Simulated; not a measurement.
# Al2Lu, PBE with spin-orbit coupling: a self-consistent calculation at fixed positions

Program: an electronic-structure code (development build), plane waves with its own PAW datasets. The cell is a known structure type with other elements put in, at an estimated volume, with no exact symmetry. It was generated, and needn't be a real material.

## Input

Lengths are in Å, energies in eV and positions fractional. Keys for the starting density, mixing and convergence are left out.

```yaml
crystal:
  lattice:
    - [4.30945586, 0.02995199, 0.03424296]
    - [-2.12878838, 3.74548077, -0.00289926]
    - [0.03247985, 0.01557651, 4.10289289]
  atoms:
    - { symbol: Al, position: [0.3139, 0.695272, 0.440468] }
    - { symbol: Al, position: [0.691428, 0.39746, 0.448842] }
    - { symbol: Lu, position: [0.982088, 0.952802, 0.037508] }
kpoints:
  mp_grid: { grid: [5, 5, 5], shift: [0.0, 0.5, 0.0] }
magnetization:
  noncollinear: true
  spin_orbit: true
scf:
  occupations: { method: fermi_dirac }
hamiltonian:
  pseudopotentials: { kind: paw_fr }
  xc: pbe
basis:
  ecutwfc: 420
```

## Result

- Free energy: -15824.6971 eV per cell, -5274.8990 eV per atom (its zero depends on the PAW datasets)
- Energy extrapolated to zero smearing: -15824.6708 eV per cell
- Valence electrons: 31
- k-points at the start of the run: 63
- Spin: spinor wavefunctions, with every site's spin moment under 0.01 μB

Electrons near each atom are the smooth valence density's integral over a sphere (radii in Å: Al 1.40, Lu 1.40). The spheres may overlap, only waves up to 11 Å⁻¹ are summed, and the values aren't ionic charges.

| Atom | Electrons |
|---|---|
| Al 1 | 2.30 |
| Al 2 | 2.31 |
| Lu 3 | 22.86 |

Long-wave Fourier components of the smooth valence density, as its integral over the cell times exp(-iG·r), in electrons:

| h k l | d, Å | Re | Im |
|---|---|---|---|
| 0 0 1 | 4.102 | 17.0 | -5.62 |
| 1 0 0 | 3.761 | 18.3 | 2.19 |
| 0 1 0 | 3.760 | 17.1 | 6.05 |
| 1 -1 0 | 3.717 | 17.7 | -3.84 |
| 1 0 1 | 2.797 | 16.5 | -1.94 |
| 0 1 1 | 2.782 | 16.8 | 1.02 |
| 1 -1 1 | 2.768 | 15.1 | -6.40 |
| 0 1 -1 | 2.762 | 14.2 | 7.97 |
| 1 0 -1 | 2.748 | 15.4 | 5.44 |
| 1 -1 -1 | 2.741 | 16.5 | 0.81 |
| 1 1 0 | 2.180 | 12.3 | 5.47 |
| 2 -1 0 | 2.154 | 13.2 | -1.03 |
| 1 -2 0 | 2.154 | 11.8 | -6.32 |
| 0 0 2 | 2.051 | 11.4 | -5.88 |

This state isn't known to be the ground state.
